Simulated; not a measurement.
# NaPb3TlSc3B, r2SCAN: a self-consistent calculation at fixed positions

Program: an electronic-structure code (development build), plane waves with its own PAW datasets. The cell is a stack of two films. It was generated, and needn't be a real material.

## Input

Lengths are in Å, energies in eV and positions fractional. Keys for the starting density, mixing and convergence are left out.

```yaml
crystal:
  lattice:
    - [4.694565, -0.006616, 0.043932]
    - [-0.006616, 4.681882, -0.006789]
    - [0.094426, -0.014593, 10.386267]
  atoms:
    - { symbol: Na, position: [0.592261, 0.929624, 0.135891] }
    - { symbol: Pb, position: [0.167681, 0.498034, 0.13967] }
    - { symbol: Pb, position: [0.563949, 0.449684, 0.381571] }
    - { symbol: Pb, position: [0.137803, 0.941933, 0.382807] }
    - { symbol: Tl, position: [0.37119, 0.023863, 0.857804] }
    - { symbol: Sc, position: [0.855089, 0.975529, 0.661275] }
    - { symbol: Sc, position: [0.831897, 0.496622, 0.857678] }
    - { symbol: Sc, position: [0.337808, 0.51238, 0.668156] }
    - { symbol: B, position: [0.875641, 0.512225, 0.670132] }
kpoints:
  mp_grid: { grid: [4, 4, 2], shift: [0.5, 0.0, 0.5] }
magnetization:
  spin_polarized: false
scf:
  occupations: { method: gaussian, width: 0.0179 }
  lower_state_search: "off"
hamiltonian:
  pseudopotentials: { kind: paw }
  xc: r2scan
basis:
  ecutwfc: 500
```

## Result

- Free energy: -55288.0211 eV per cell, -6143.1135 eV per atom (its zero depends on the PAW datasets)
- Energy extrapolated to zero smearing: -55288.0200 eV per cell
- Valence electrons: 100
- k-points at the start of the run: 16
- Spin: not polarised

Electrons near each atom are the smooth valence density's integral over a sphere (radii in Å: Na 1.40, Pb 1.40, Tl 1.40, Sc 1.40, B 1.15). The spheres may overlap, only waves up to 11 Å⁻¹ are summed, and the values aren't ionic charges.

| Atom | Electrons |
|---|---|
| Na 1 | 8.31 |
| Pb 2 | 12.01 |
| Pb 3 | 12.04 |
| Pb 4 | 12.05 |
| Tl 5 | 11.43 |
| Sc 6 | 9.61 |
| Sc 7 | 9.73 |
| Sc 8 | 9.63 |
| B 9 | 3.06 |

Long-wave Fourier components of the smooth valence density, as its integral over the cell times exp(-iG·r), in electrons:

| h k l | d, Å | Re | Im |
|---|---|---|---|
| 0 0 1 | 10.385 | -3.11 | 3.59 |
| 0 0 2 | 5.192 | -15.1 | 4.60 |
| 1 0 0 | 4.694 | -4.24 | -7.57 |
| 0 1 0 | 4.682 | -4.88 | 4.14 |
| 1 0 1 | 4.307 | -9.04 | 2.06 |
| 0 1 -1 | 4.273 | -2.26 | -1.84 |
| 0 1 1 | 4.264 | 1.85 | 1.08 |
| 1 0 -1 | 4.248 | 5.07 | -3.56 |
| 1 0 2 | 3.514 | -0.13 | -4.50 |
| 0 1 -2 | 3.482 | -3.06 | -5.18 |
| 0 1 2 | 3.472 | 7.73 | 3.41 |
| 0 0 3 | 3.462 | -0.53 | -14.9 |
| 1 0 -2 | 3.451 | -0.62 | 4.79 |
| 1 -1 0 | 3.320 | 0.38 | -3.02 |

This state isn't known to be the ground state.
